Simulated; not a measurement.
# Pb4B2F2Cl2, a composed functional: a self-consistent calculation at fixed positions

Program: an electronic-structure code (development build), plane waves with its own PAW datasets. The cell is a known structure type with other elements put in, at an estimated volume. It was generated, and needn't be a real material.

## Input

Lengths are in Å, energies in eV and positions fractional. Keys for the starting density, mixing and convergence are left out.

```yaml
crystal:
  lattice:
    - [-5.758757, 0.0, 0.0]
    - [0.0, -5.763587, 0.0]
    - [0.0, 2.881794, 6.31067]
  atoms:
    - { symbol: Pb, position: [0.77954, 0.89651, 0.29302] }
    - { symbol: Pb, position: [0.22046, 0.39651, 0.29302] }
    - { symbol: Pb, position: [0.77954, 0.60349, 0.70698] }
    - { symbol: Pb, position: [0.22046, 0.10349, 0.70698] }
    - { symbol: B, position: [0.0, 0.25, 0.5] }
    - { symbol: B, position: [0.0, 0.75, 0.5] }
    - { symbol: F, position: [0.5, 0.25, 0.5] }
    - { symbol: F, position: [0.5, 0.75, 0.5] }
    - { symbol: Cl, position: [0.7773, 0.25, 0.0] }
    - { symbol: Cl, position: [0.2227, 0.75, 0.0] }
kpoints:
  mp_grid: { grid: [2, 2, 2], shift: [0, 0, 0] }
magnetization:
  spin_polarized: false
scf:
  occupations: { method: fermi_dirac }
hamiltonian:
  pseudopotentials: { kind: paw }
  xc:
    exchange: pbe
    correlation: pbe
    exx: { coeff: 0.131, omega: 0.212 }
basis:
  ecutwfc: 420
```

## Result

The hybrid ran on the mesh above. Its free energy and density were then corrected to a 3×4×3 mesh, by adding the change that a PBE run showed between the two meshes.

- Free energy: -51717.3023 eV per cell, -5171.7302 eV per atom (its zero depends on the PAW datasets)
- Valence electrons: 90
- k-points at the start of the run: 6
- Spin: not polarised

Electrons near each atom are the smooth valence density's integral over a sphere (radii in Å: Pb 1.40, B 1.15, F 0.96, Cl 1.28). The spheres may overlap, only waves up to 11 Å⁻¹ are summed, and the values aren't ionic charges.

| Atom | Electrons |
|---|---|
| Pb 1 | 11.98 |
| Pb 2 | 11.98 |
| Pb 3 | 11.98 |
| Pb 4 | 11.98 |
| B 5 | 2.70 |
| B 6 | 2.70 |
| F 7 | 6.69 |
| F 8 | 6.69 |
| Cl 9 | 6.18 |
| Cl 10 | 6.18 |

Long-wave Fourier components of the smooth valence density, as its integral over the cell times exp(-iG·r), in electrons:

| h k l | d, Å | Re | Im |
|---|---|---|---|
| 0 0 1 | 6.311 | -18.8 | 0.00 |
| 1 0 0 | 5.759 | 2.18 | 0.00 |
| 1 0 1 | 4.254 | 8.07 | 0.00 |
| 1 0 -1 | 4.254 | 8.07 | 0.00 |
| 1 1 0 | 3.877 | -12.7 | 0.00 |
| 1 1 -1 | 3.877 | -12.7 | 0.00 |
| 1 -1 0 | 3.877 | 12.7 | 0.00 |
| 1 -1 1 | 3.877 | 12.7 | 0.00 |
| 0 0 2 | 3.155 | -5.16 | 0.00 |
| 1 1 1 | 2.927 | 33.2 | 0.00 |
| 1 1 -2 | 2.927 | 33.2 | 0.00 |
| 1 -1 2 | 2.927 | -33.2 | 0.00 |
| 1 -1 -1 | 2.927 | -33.2 | 0.00 |
| 0 2 -1 | 2.882 | -21.6 | 0.00 |

This state isn't known to be the ground state.
